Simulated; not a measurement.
# Cs2YCl5BrNa, PBE0: a self-consistent calculation at fixed positions

Program: an electronic-structure code (development build), plane waves with its own PAW datasets. The cell is a crystal's, with a point defect. It was generated, and needn't be a real material.

## Input

Lengths are in Å, energies in eV and positions fractional. Keys for the starting density, mixing and convergence are left out.

```yaml
crystal:
  lattice:
    - [0.007739, 5.573153, 5.599696]
    - [5.559958, 0.000731, 5.606704]
    - [5.540955, 5.561158, 0.019733]
  atoms:
    - { symbol: Cs, position: [0.250322, 0.244652, 0.244107] }
    - { symbol: Cs, position: [0.742492, 0.777375, 0.736898] }
    - { symbol: "Y", position: [0.001501, 0.986197, 0.992865] }
    - { symbol: Cl, position: [0.764986, 0.253026, 0.235074] }
    - { symbol: Br, position: [0.2428, 0.743818, 0.248079] }
    - { symbol: Cl, position: [0.252595, 0.755478, 0.75019] }
    - { symbol: Cl, position: [0.763061, 0.245033, 0.753702] }
    - { symbol: Cl, position: [0.236745, 0.245856, 0.761708] }
    - { symbol: Cl, position: [0.74901, 0.771559, 0.224654] }
    - { symbol: Na, position: [0.505531, 0.519576, 0.476671] }
kpoints:
  mp_grid: { grid: [2, 2, 2], shift: [0, 0, 0] }
magnetization:
  spin_polarized: false
scf:
  occupations: { method: gaussian, width: 0.0539 }
hamiltonian:
  pseudopotentials: { kind: paw }
  xc: pbe0
basis:
  ecutwfc: 420
```

## Result

The hybrid ran on the mesh above. Its free energy and density were then corrected to a 3×3×3 mesh, by adding the change that a PBE run showed between the two meshes.

- Free energy: -24895.6209 eV per cell, -2489.5621 eV per atom (its zero depends on the PAW datasets)
- Valence electrons: 80
- k-points at the start of the run: 8
- Spin: not polarised

Electrons near each atom are the smooth valence density's integral over a sphere (radii in Å: Cs 1.40, Y 1.40, Cl 1.28, Br 1.40, Na 1.40). The spheres may overlap, only waves up to 11 Å⁻¹ are summed, and the values aren't ionic charges.

| Atom | Electrons |
|---|---|
| Cs 1 | 6.67 |
| Cs 2 | 6.67 |
| Y 3 | 8.69 |
| Cl 4 | 6.23 |
| Br 5 | 6.16 |
| Cl 6 | 6.25 |
| Cl 7 | 6.24 |
| Cl 8 | 6.23 |
| Cl 9 | 6.26 |
| Na 10 | 8.22 |

Long-wave Fourier components of the smooth valence density, as its integral over the cell times exp(-iG·r), in electrons:

| h k l | d, Å | Re | Im |
|---|---|---|---|
| 1 1 1 | 6.441 | 1.11 | 1.32 |
| 0 1 0 | 6.440 | 3.13 | 1.22 |
| 1 0 0 | 6.429 | 2.06 | 0.44 |
| 0 0 1 | 6.411 | 2.66 | -0.45 |
| 1 1 0 | 5.593 | 15.0 | -0.71 |
| 1 0 1 | 5.567 | 15.7 | 1.37 |
| 0 1 1 | 5.546 | 15.0 | 1.35 |
| 2 1 1 | 3.950 | 14.0 | -0.73 |
| 1 2 1 | 3.948 | 12.5 | 1.10 |
| 0 1 -1 | 3.941 | 13.7 | -2.99 |
| 1 -1 0 | 3.933 | 13.7 | 2.57 |
| 1 0 -1 | 3.929 | 12.9 | -1.21 |
| 1 1 2 | 3.925 | 13.7 | 3.39 |
| 2 2 1 | 3.375 | -0.15 | 2.92 |

This state isn't known to be the ground state.
